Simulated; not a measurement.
# Ga4CaBaO8, PBEsol: a self-consistent calculation at fixed positions

Program: an electronic-structure code (development build), plane waves with its own PAW datasets. The cell is strained, with displaced atoms. It was generated, and needn't be a real material.

## Input

Lengths are in Å, energies in eV and positions fractional. Keys for the starting density, mixing and convergence are left out.

```yaml
crystal:
  lattice:
    - [-0.148173, 0.065598, 5.011383]
    - [3.944305, -4.604745, 2.328691]
    - [4.388271, 4.869865, -2.56565]
  atoms:
    - { symbol: Ga, position: [0.648541, 0.11068, 0.463772] }
    - { symbol: Ga, position: [0.265582, 0.862842, 0.521756] }
    - { symbol: Ga, position: [0.604612, 0.554779, 0.88105] }
    - { symbol: Ga, position: [0.305869, 0.471812, 0.119074] }
    - { symbol: Ca, position: [0.959873, 0.505427, 0.521391] }
    - { symbol: Ba, position: [0.019023, 0.013406, 0.021633] }
    - { symbol: O, position: [0.268632, 0.111893, 0.454794] }
    - { symbol: O, position: [0.902739, 0.875634, 0.523383] }
    - { symbol: O, position: [0.247024, 0.544219, 0.881897] }
    - { symbol: O, position: [0.950432, 0.450537, 0.148031] }
    - { symbol: O, position: [0.42083, 0.682466, 0.314422] }
    - { symbol: O, position: [0.75548, 0.327679, 0.673793] }
    - { symbol: O, position: [0.563934, 0.1945, 0.174932] }
    - { symbol: O, position: [0.603951, 0.797761, 0.795591] }
kpoints:
  mp_grid: { grid: [4, 3, 3], shift: [0.5, 0.0, 0.0] }
magnetization:
  spin_polarized: false
scf:
  occupations: { method: fermi_dirac }
  lower_state_search: "off"
hamiltonian:
  pseudopotentials: { kind: paw }
  xc: pbesol
basis:
  ecutwfc: 420
```

## Result

- Free energy: -27125.1887 eV per cell, -1937.5135 eV per atom (its zero depends on the PAW datasets)
- Energy extrapolated to zero smearing: -27125.1887 eV per cell
- Valence electrons: 120
- k-points at the start of the run: 18
- Spin: not polarised

Electrons near each atom are the smooth valence density's integral over a sphere (radii in Å: Ga 1.40, Ca 1.40, Ba 1.40, O 0.95). The spheres may overlap, only waves up to 11 Å⁻¹ are summed, and the values aren't ionic charges.

| Atom | Electrons |
|---|---|
| Ga 1 | 13.57 |
| Ga 2 | 13.26 |
| Ga 3 | 12.95 |
| Ga 4 | 13.73 |
| Ca 5 | 8.46 |
| Ba 6 | 7.36 |
| O 7 | 5.73 |
| O 8 | 5.87 |
| O 9 | 5.79 |
| O 10 | 5.62 |
| O 11 | 5.75 |
| O 12 | 5.68 |
| O 13 | 5.63 |
| O 14 | 5.64 |

Long-wave Fourier components of the smooth valence density, as the integral over the cell of the density times exp(-iG·r), in electrons:

| h k l | d, Å | Re | Im |
|---|---|---|---|
| 0 0 1 | 6.469 | -10.8 | -2.29 |
| 0 1 0 | 6.072 | -10.7 | 3.19 |
| 0 1 -1 | 4.762 | -17.0 | 0.93 |
| 1 0 0 | 4.482 | -11.3 | -2.12 |
| 1 0 -1 | 4.403 | 8.32 | -3.25 |
| 1 1 -1 | 4.379 | -9.31 | 0.00 |
| 1 1 0 | 4.179 | 12.4 | 1.59 |
| 0 1 1 | 4.155 | -38.4 | -4.17 |
| 1 1 -2 | 3.248 | -9.35 | 3.44 |
| 0 0 2 | 3.235 | 22.9 | -1.43 |
| 1 0 1 | 3.231 | -17.2 | -2.81 |
| 1 -1 0 | 3.218 | -9.94 | 3.51 |
| 1 0 -2 | 3.144 | 17.7 | 7.84 |
| 1 -1 -1 | 3.082 | 21.4 | 8.65 |

This state isn't known to be the ground state.
